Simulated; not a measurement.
# Au6Al6Tm2, r2SCAN: a self-consistent calculation at fixed positions

Program: an electronic-structure code (development build), plane waves with its own PAW datasets. The cell is a known structure type with other elements put in, at an estimated volume. It was generated, and needn't be a real material.

## Input

Lengths are in Å, energies in eV and positions fractional. Keys for the starting density, mixing and convergence are left out.

```yaml
crystal:
  lattice:
    - [4.236175, 0.0, 0.0]
    - [0.0, 6.960053, 0.0]
    - [0.0, 0.0, 8.424821]
  atoms:
    - { symbol: Au, position: [0.25, 0.25, 0.07099] }
    - { symbol: Au, position: [0.75, 0.75, 0.92901] }
    - { symbol: Au, position: [0.25, 0.53952, 0.5809] }
    - { symbol: Au, position: [0.25, 0.96048, 0.5809] }
    - { symbol: Au, position: [0.75, 0.46048, 0.4191] }
    - { symbol: Au, position: [0.75, 0.03952, 0.4191] }
    - { symbol: Al, position: [0.25, 0.25, 0.386] }
    - { symbol: Al, position: [0.75, 0.75, 0.614] }
    - { symbol: Al, position: [0.25, 0.5466, 0.87845] }
    - { symbol: Al, position: [0.25, 0.9534, 0.87845] }
    - { symbol: Al, position: [0.75, 0.4534, 0.12155] }
    - { symbol: Al, position: [0.75, 0.0466, 0.12155] }
    - { symbol: Tm, position: [0.25, 0.75, 0.2598] }
    - { symbol: Tm, position: [0.75, 0.25, 0.7402] }
kpoints:
  mp_grid: { grid: [4, 3, 2], shift: [0.5, 0.5, 0.0] }
magnetization:
  spin_polarized: false
scf:
  occupations: { method: fermi_dirac, width: 0.0725 }
  lower_state_search: standard
hamiltonian:
  pseudopotentials: { kind: paw }
  xc: r2scan
basis:
  ecutwfc: 500
```

## Result

- Free energy: -108075.1753 eV per cell, -7719.6554 eV per atom (its zero depends on the PAW datasets)
- Energy extrapolated to zero smearing: -108074.9669 eV per cell
- Valence electrons: 178
- k-points at the start of the run: 8
- Spin: not polarised

Electrons near each atom are the smooth valence density's integral over a sphere (radii in Å: Au 1.40, Al 1.40, Tm 1.40). The spheres may overlap, only waves up to 11 Å⁻¹ are summed, and the values aren't ionic charges.

| Atom | Electrons |
|---|---|
| Au 1 | 18.17 |
| Au 2 | 18.17 |
| Au 3 | 18.30 |
| Au 4 | 18.30 |
| Au 5 | 18.30 |
| Au 6 | 18.30 |
| Al 7 | 2.40 |
| Al 8 | 2.40 |
| Al 9 | 2.32 |
| Al 10 | 2.32 |
| Al 11 | 2.32 |
| Al 12 | 2.32 |
| Tm 13 | 20.85 |
| Tm 14 | 20.85 |

Long-wave Fourier components of the smooth valence density, as its integral over the cell times exp(-iG·r), in electrons:

| h k l | d, Å | Re | Im |
|---|---|---|---|
| 0 0 1 | 8.425 | -29.3 | 0.00 |
| 0 1 1 | 5.366 | 14.3 | 0.00 |
| 0 1 -1 | 5.366 | -14.3 | 0.00 |
| 0 0 2 | 4.212 | 13.2 | 0.00 |
| 1 0 1 | 3.785 | -18.6 | 0.00 |
| 1 0 -1 | 3.785 | 18.6 | 0.00 |
| 1 1 0 | 3.619 | 20.1 | 0.00 |
| 1 -1 0 | 3.619 | -20.1 | 0.00 |
| 0 1 2 | 3.604 | -13.3 | 0.00 |
| 0 1 -2 | 3.604 | 13.3 | 0.00 |
| 0 2 0 | 3.480 | -12.9 | 0.00 |
| 1 1 1 | 3.325 | -34.3 | 0.00 |
| 1 1 -1 | 3.325 | -34.3 | 0.00 |
| 1 -1 1 | 3.325 | 34.3 | 0.00 |

This state isn't known to be the ground state.
